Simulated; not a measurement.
# RuHfAu3Br3, PBE: a self-consistent calculation at fixed positions

Program: an electronic-structure code (development build), plane waves with its own PAW datasets. The cell is a stack of two films. It was generated, and needn't be a real material.

## Input

Lengths are in Å, energies in eV and positions fractional. Keys for the starting density, mixing and convergence are left out.

```yaml
crystal:
  lattice:
    - [3.694303, 0.022018, -0.033144]
    - [-0.022018, -3.503762, -0.053617]
    - [-0.128416, 0.207738, 14.425803]
  atoms:
    - { symbol: Ru, position: [0.511048, 0.269087, 0.054038] }
    - { symbol: Hf, position: [0.976562, 0.773945, 0.146938] }
    - { symbol: Au, position: [0.78214, 0.502433, 0.370525] }
    - { symbol: Au, position: [0.377997, 0.97162, 0.577233] }
    - { symbol: Au, position: [0.751387, 0.411429, 0.82034] }
    - { symbol: Br, position: [0.329477, 0.976338, 0.343231] }
    - { symbol: Br, position: [0.815972, 0.482081, 0.605299] }
    - { symbol: Br, position: [0.278754, 0.988005, 0.835529] }
kpoints:
  mp_grid: { grid: [5, 5, 2], shift: [0.0, 0.0, 0.5] }
magnetization:
  spin_polarized: false
scf:
  occupations: { method: methfessel_paxton, width: 0.01 }
  lower_state_search: "off"
hamiltonian:
  pseudopotentials: { kind: paw }
  xc: pbe
basis:
  ecutwfc: 420
```

## Result

- Free energy: -69392.2221 eV per cell, -8674.0278 eV per atom (its zero depends on the PAW datasets)
- Energy extrapolated to zero smearing: -69392.2220 eV per cell
- Valence electrons: 120
- k-points at the start of the run: 25
- Spin: not polarised

Electrons near each atom are the smooth valence density's integral over a sphere (radii in Å: Ru 1.40, Hf 1.40, Au 1.40, Br 1.40). The spheres may overlap, only waves up to 11 Å⁻¹ are summed, and the values aren't ionic charges.

| Atom | Electrons |
|---|---|
| Ru 1 | 14.83 |
| Hf 2 | 23.72 |
| Au 3 | 17.97 |
| Au 4 | 17.96 |
| Au 5 | 18.00 |
| Br 6 | 6.35 |
| Br 7 | 6.33 |
| Br 8 | 6.40 |

Long-wave Fourier components of the smooth valence density, as its integral over the cell times exp(-iG·r), in electrons:

| h k l | d, Å | Re | Im |
|---|---|---|---|
| 0 0 1 | 14.419 | 3.30 | -9.23 |
| 0 0 2 | 7.210 | -0.96 | -10.8 |
| 0 0 3 | 4.806 | -16.5 | -13.7 |
| 1 0 0 | 3.694 | -0.08 | 17.6 |
| 0 0 4 | 3.605 | -43.1 | -35.6 |
| 1 0 -1 | 3.594 | 4.56 | 20.6 |
| 1 0 1 | 3.563 | 9.89 | -11.1 |
| 0 1 0 | 3.502 | -6.40 | 3.74 |
| 0 1 -1 | 3.427 | -20.8 | -5.56 |
| 0 1 1 | 3.380 | 12.6 | -2.09 |
| 1 0 -2 | 3.312 | 0.92 | -6.56 |
| 1 0 2 | 3.263 | -34.7 | -14.2 |
| 0 1 -2 | 3.188 | -7.20 | 16.1 |
| 0 1 2 | 3.114 | 25.1 | -30.8 |

This state isn't known to be the ground state.
